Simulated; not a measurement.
# P6Bi2Ag2, PBE: a self-consistent calculation at fixed positions

Program: an electronic-structure code (development build), plane waves with its own PAW datasets. The cell is a known structure type with other elements put in, then strained and with its atoms displaced. It was generated, and needn't be a real material.

## Input

Lengths are in Å, energies in eV and positions fractional. Keys for the starting density, mixing and convergence are left out.

```yaml
crystal:
  lattice:
    - [6.242343, -0.005793, 0.000514]
    - [-3.126188, 5.415364, -0.005708]
    - [0.003834, -3.614303, 5.950403]
  atoms:
    - { symbol: P, position: [0.522865, 0.480629, 0.778539] }
    - { symbol: P, position: [0.305769, 0.847489, 0.785545] }
    - { symbol: P, position: [0.937051, 0.230977, 0.776981] }
    - { symbol: P, position: [0.458985, 0.518309, 0.210259] }
    - { symbol: P, position: [0.708241, 0.166809, 0.222901] }
    - { symbol: P, position: [0.061366, 0.750464, 0.221576] }
    - { symbol: Bi, position: [0.320804, 0.656506, 0.010654] }
    - { symbol: Bi, position: [0.663158, 0.326368, 0.978928] }
    - { symbol: Ag, position: [0.124086, 0.270234, 0.392106] }
    - { symbol: Ag, position: [0.871128, 0.734553, 0.601253] }
kpoints:
  mp_grid: { grid: [4, 4, 3], shift: [0.0, 0.0, 0.0] }
magnetization:
  spin_polarized: false
scf:
  occupations: { method: fermi_dirac }
  lower_state_search: "off"
hamiltonian:
  pseudopotentials: { kind: paw }
  xc: pbe
basis:
  ecutwfc: 420
```

## Result

- Free energy: -44491.2402 eV per cell, -4449.1240 eV per atom (its zero depends on the PAW datasets)
- Energy extrapolated to zero smearing: -44491.1013 eV per cell
- Valence electrons: 98
- k-points at the start of the run: 26
- Spin: not polarised

Electrons near each atom are the smooth valence density's integral over a sphere (radii in Å: P 1.39, Bi 1.40, Ag 1.40). The spheres may overlap, only waves up to 11 Å⁻¹ are summed, and the values aren't ionic charges.

| Atom | Electrons |
|---|---|
| P 1 | 4.77 |
| P 2 | 4.71 |
| P 3 | 4.83 |
| P 4 | 4.81 |
| P 5 | 4.60 |
| P 6 | 4.78 |
| Bi 7 | 13.78 |
| Bi 8 | 13.69 |
| Ag 9 | 17.99 |
| Ag 10 | 17.98 |

Long-wave Fourier components of the smooth valence density, as its integral over the cell times exp(-iG·r), in electrons:

| h k l | d, Å | Re | Im |
|---|---|---|---|
| 0 0 1 | 5.947 | 2.24 | 0.27 |
| 0 1 -1 | 5.182 | 6.36 | -1.53 |
| 1 -1 0 | 5.177 | 6.23 | 1.15 |
| 1 0 0 | 5.170 | 9.37 | -0.48 |
| 1 -1 1 | 4.629 | -12.9 | 0.27 |
| 1 0 -1 | 4.623 | -15.2 | -0.03 |
| 0 1 0 | 4.623 | -17.2 | -0.71 |
| 0 1 -2 | 3.445 | -37.8 | 1.31 |
| 1 -1 -1 | 3.440 | -35.9 | -0.15 |
| 1 0 1 | 3.438 | -36.0 | -2.27 |
| 1 -2 1 | 3.127 | 37.0 | 0.99 |
| 1 1 -1 | 3.121 | 37.0 | 0.58 |
| 2 -1 0 | 3.121 | 36.3 | 1.69 |
| 1 -1 2 | 2.981 | -19.2 | -1.90 |

This state isn't known to be the ground state.
